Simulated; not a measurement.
# MnF6Sn, LDA with spin-orbit coupling: a self-consistent calculation at fixed positions

Program: an electronic-structure code (development build), plane waves with its own PAW datasets. The cell is a known structure type with other elements put in, at an estimated volume. It was generated, and needn't be a real material.

## Input

Lengths are in Å, energies in eV and positions fractional. Keys for the starting density, mixing and convergence are left out.

```yaml
crystal:
  lattice:
    - [5.20177417, 0.0, 0.0]
    - [-2.60088658, 4.50486923, 0.0]
    - [-2.60088658, 1.50162341, 4.58778307]
  atoms:
    - { symbol: Mn, position: [0.5, 0.5, 0.5], spin: 4.5, spin_axis: [1.0, 0.0, 0.0] }
    - { symbol: F, position: [0.421, 0.981, 0.249] }
    - { symbol: F, position: [0.019, 0.191, 0.249] }
    - { symbol: F, position: [0.809, 0.579, 0.249] }
    - { symbol: F, position: [0.579, 0.019, 0.751] }
    - { symbol: F, position: [0.981, 0.809, 0.751] }
    - { symbol: F, position: [0.191, 0.421, 0.751] }
    - { symbol: Sn, position: [0.0, 0.0, 0.0] }
kpoints:
  mp_grid: { grid: [4, 4, 4], shift: [0.0, 0.0, 0.5] }
magnetization:
  noncollinear: true
  spin_orbit: true
scf:
  occupations: { method: fermi_dirac }
hamiltonian:
  pseudopotentials: { kind: paw_fr }
  xc: lda
basis:
  ecutwfc: 420
```

## Result

- Free energy: -14485.8496 eV per cell, -1810.7312 eV per atom (its zero depends on the PAW datasets)
- Energy extrapolated to zero smearing: -14485.8496 eV per cell
- Valence electrons: 71
- k-points at the start of the run: 32
- Spin: spinor wavefunctions
- Total spin moment of the cell: about (5.0, 0.0, 0.0) μB

Electrons near each atom are the smooth valence density's integral over a sphere (radii in Å: Mn 1.40, F 0.96, Sn 1.40). The spheres may overlap, only waves up to 11 Å⁻¹ are summed, and the values aren't ionic charges. The spin moments are the program's own, under a smooth weight round each atom that overlaps its neighbours', so an atom can show some of a neighbour's spin and they needn't add up to the total.

| Atom | Electrons | Spin moment (x, y, z), μB |
|---|---|---|
| Mn 1 | 13.47 | 4.33, 0.00, 0.00 |
| F 2 | 6.68 | 0.07, 0.00, 0.00 |
| F 3 | 6.68 | 0.07, 0.00, 0.00 |
| F 4 | 6.68 | 0.07, 0.00, 0.00 |
| F 5 | 6.68 | 0.07, 0.00, 0.00 |
| F 6 | 6.68 | 0.07, 0.00, 0.00 |
| F 7 | 6.68 | 0.07, 0.00, 0.00 |
| Sn 8 | 12.96 | 0.01, 0.00, 0.00 |

Long-wave Fourier components of the smooth valence density, as its integral over the cell times exp(-iG·r), in electrons:

| h k l | d, Å | Re | Im |
|---|---|---|---|
| 0 0 1 | 4.588 | -1.58 | 0.00 |
| 0 1 0 | 4.281 | 4.08 | 0.00 |
| 1 0 0 | 4.281 | 4.08 | 0.00 |
| 1 -1 -1 | 4.281 | 4.08 | 0.00 |
| 0 1 1 | 3.769 | 16.7 | 0.00 |
| 1 0 -1 | 3.769 | 16.7 | 0.00 |
| 1 -1 0 | 3.769 | 16.7 | 0.00 |
| 1 0 1 | 2.734 | 20.6 | 0.00 |
| 0 1 -1 | 2.734 | 20.6 | 0.00 |
| 1 -1 -2 | 2.734 | 20.6 | 0.00 |
| 1 1 0 | 2.601 | 3.22 | 0.00 |
| 1 -2 -1 | 2.601 | 3.22 | 0.00 |
| 2 -1 -1 | 2.601 | 3.22 | 0.00 |
| 0 1 2 | 2.349 | -6.85 | 0.00 |

This state isn't known to be the ground state.
